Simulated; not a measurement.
# Sn4Se8, r2SCAN: a self-consistent calculation at fixed positions

Program: an electronic-structure code (development build), plane waves with its own PAW datasets. The cell is a slab in vacuum. It was generated, and needn't be a real material.

## Input

Lengths are in Å, energies in eV and positions fractional. Keys for the starting density, mixing and convergence are left out.

```yaml
crystal:
  lattice:
    - [12.773904, 0.0, 0.0]
    - [-0.576584, -3.747623, 0.0]
    - [0.0, 0.0, 21.93814345]
  atoms:
    - { symbol: Sn, position: [0.222474, 0.06393, 0.38745302] }
    - { symbol: Sn, position: [0.717909, 0.375757, 0.4715096] }
    - { symbol: Sn, position: [0.155074, 0.580252, 0.53017015] }
    - { symbol: Sn, position: [0.648186, 0.877723, 0.58834215] }
    - { symbol: Se, position: [0.856578, 0.440038, 0.39868849] }
    - { symbol: Se, position: [0.32293, 0.743253, 0.46428524] }
    - { symbol: Se, position: [0.79265, 0.919613, 0.54197881] }
    - { symbol: Se, position: [0.238754, 0.093576, 0.59020674] }
    - { symbol: Se, position: [0.591696, 0.770532, 0.407615] }
    - { symbol: Se, position: [0.063101, 0.04972, 0.46662719] }
    - { symbol: Se, position: [0.523071, 0.223787, 0.54938739] }
    - { symbol: Se, position: [0.996514, 0.483668, 0.61254698] }
kpoints:
  mp_grid: { grid: [2, 5, 1], shift: [0.0, 0.0, 0.0] }
magnetization:
  spin_polarized: false
scf:
  occupations: { method: fermi_dirac }
  lower_state_search: "off"
hamiltonian:
  pseudopotentials: { kind: paw }
  xc: r2scan
efield:
  axis: 3
  dipole_correction: true
basis:
  ecutwfc: 500
```

## Result

- Free energy: -67974.9330 eV per cell, -5664.5778 eV per atom (its zero depends on the PAW datasets)
- Energy extrapolated to zero smearing: -67974.7743 eV per cell
- Valence electrons: 184
- k-points at the start of the run: 6
- Spin: not polarised

Electrons near each atom are the smooth valence density's integral over a sphere (radii in Å: Sn 1.40, Se 1.40). The spheres may overlap, only waves up to 11 Å⁻¹ are summed, and the values aren't ionic charges.

| Atom | Electrons |
|---|---|
| Sn 1 | 12.13 |
| Sn 2 | 12.32 |
| Sn 3 | 12.41 |
| Sn 4 | 12.71 |
| Se 5 | 14.90 |
| Se 6 | 15.04 |
| Se 7 | 15.52 |
| Se 8 | 15.03 |
| Se 9 | 14.79 |
| Se 10 | 15.10 |
| Se 11 | 15.01 |
| Se 12 | 14.72 |

Long-wave Fourier components of the smooth valence density, as its integral over the cell times exp(-iG·r), in electrons:

| h k l | d, Å | Re | Im |
|---|---|---|---|
| 0 0 1 | 21.938 | -162 | 1.29 |
| 1 0 0 | 12.625 | 8.69 | 2.36 |
| 0 0 2 | 10.969 | 106 | -3.07 |
| 1 0 1 | 10.943 | -4.48 | 1.04 |
| 1 0 -1 | 10.943 | -7.43 | -5.58 |
| 1 0 2 | 8.280 | -2.52 | -2.05 |
| 1 0 -2 | 8.280 | 1.95 | 5.39 |
| 0 0 3 | 7.313 | -39.1 | 5.19 |
| 1 0 3 | 6.328 | 6.83 | 0.29 |
| 1 0 -3 | 6.328 | 4.18 | -0.08 |
| 2 0 0 | 6.313 | -24.5 | -27.5 |
| 2 0 1 | 6.066 | 28.7 | 32.7 |
| 2 0 -1 | 6.066 | 16.4 | 16.8 |
| 0 0 4 | 5.484 | -14.9 | -6.81 |

This state isn't known to be the ground state.
